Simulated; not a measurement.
# SmB6, PBE: a self-consistent calculation at fixed positions

Program: an electronic-structure code (development build), plane waves with its own PAW datasets. The cell matches entry 2104763 of the Crystallography Open Database, at 0.986 times its volume per atom.

## Input

Lengths are in Å, energies in eV and positions fractional. Keys for the starting density, mixing and convergence are left out.

```yaml
crystal:
  lattice:
    - [4.112551, 0.0, 0.0]
    - [0.0, 4.112551, 0.0]
    - [0.0, 0.0, 4.112551]
  atoms:
    - { symbol: Sm, position: [0.5, 0.5, 0.5] }
    - { symbol: B, position: [0.0, 0.0, 0.2967] }
    - { symbol: B, position: [0.0, 0.0, 0.7033] }
    - { symbol: B, position: [0.2967, 0.0, 0.0] }
    - { symbol: B, position: [0.7033, 0.0, 0.0] }
    - { symbol: B, position: [0.0, 0.2967, 0.0] }
    - { symbol: B, position: [0.0, 0.7033, 0.0] }
kpoints:
  mp_grid: { grid: [5, 5, 5], shift: [0.0, 0.0, 0.0] }
magnetization:
  spin_polarized: false
scf:
  occupations: { method: fermi_dirac }
  lower_state_search: "off"
hamiltonian:
  pseudopotentials: { kind: paw }
  xc: pbe
basis:
  ecutwfc: 420
```

## Result

- Free energy: -9179.0586 eV per cell, -1311.2941 eV per atom (its zero depends on the PAW datasets)
- Energy extrapolated to zero smearing: -9178.6691 eV per cell
- Valence electrons: 34
- k-points at the start of the run: 10
- Spin: not polarised

Electrons near each atom are the smooth valence density's integral over a sphere (radii in Å: Sm 1.40, B 1.15). The spheres may overlap, only waves up to 11 Å⁻¹ are summed, and the values aren't ionic charges.

| Atom | Electrons |
|---|---|
| Sm 1 | 13.65 |
| B 2 | 3.67 |
| B 3 | 3.67 |
| B 4 | 3.67 |
| B 5 | 3.67 |
| B 6 | 3.67 |
| B 7 | 3.67 |

Long-wave Fourier components of the smooth valence density, as its integral over the cell times exp(-iG·r), in electrons:

| h k l | d, Å | Re | Im |
|---|---|---|---|
| 0 0 1 | 4.113 | -4.14 | 0.00 |
| 0 1 0 | 4.113 | -4.14 | 0.00 |
| 1 0 0 | 4.113 | -4.14 | 0.00 |
| 0 1 1 | 2.908 | 9.53 | 0.00 |
| 0 1 -1 | 2.908 | 9.53 | 0.00 |
| 1 0 1 | 2.908 | 9.53 | 0.00 |
| 1 0 -1 | 2.908 | 9.53 | 0.00 |
| 1 1 0 | 2.908 | 9.53 | 0.00 |
| 1 -1 0 | 2.908 | 9.53 | 0.00 |
| 1 1 1 | 2.374 | -8.32 | 0.00 |
| 1 1 -1 | 2.374 | -8.32 | 0.00 |
| 1 -1 1 | 2.374 | -8.32 | 0.00 |
| 1 -1 -1 | 2.374 | -8.32 | 0.00 |
| 0 0 2 | 2.056 | 6.80 | 0.00 |

This state isn't known to be the ground state.
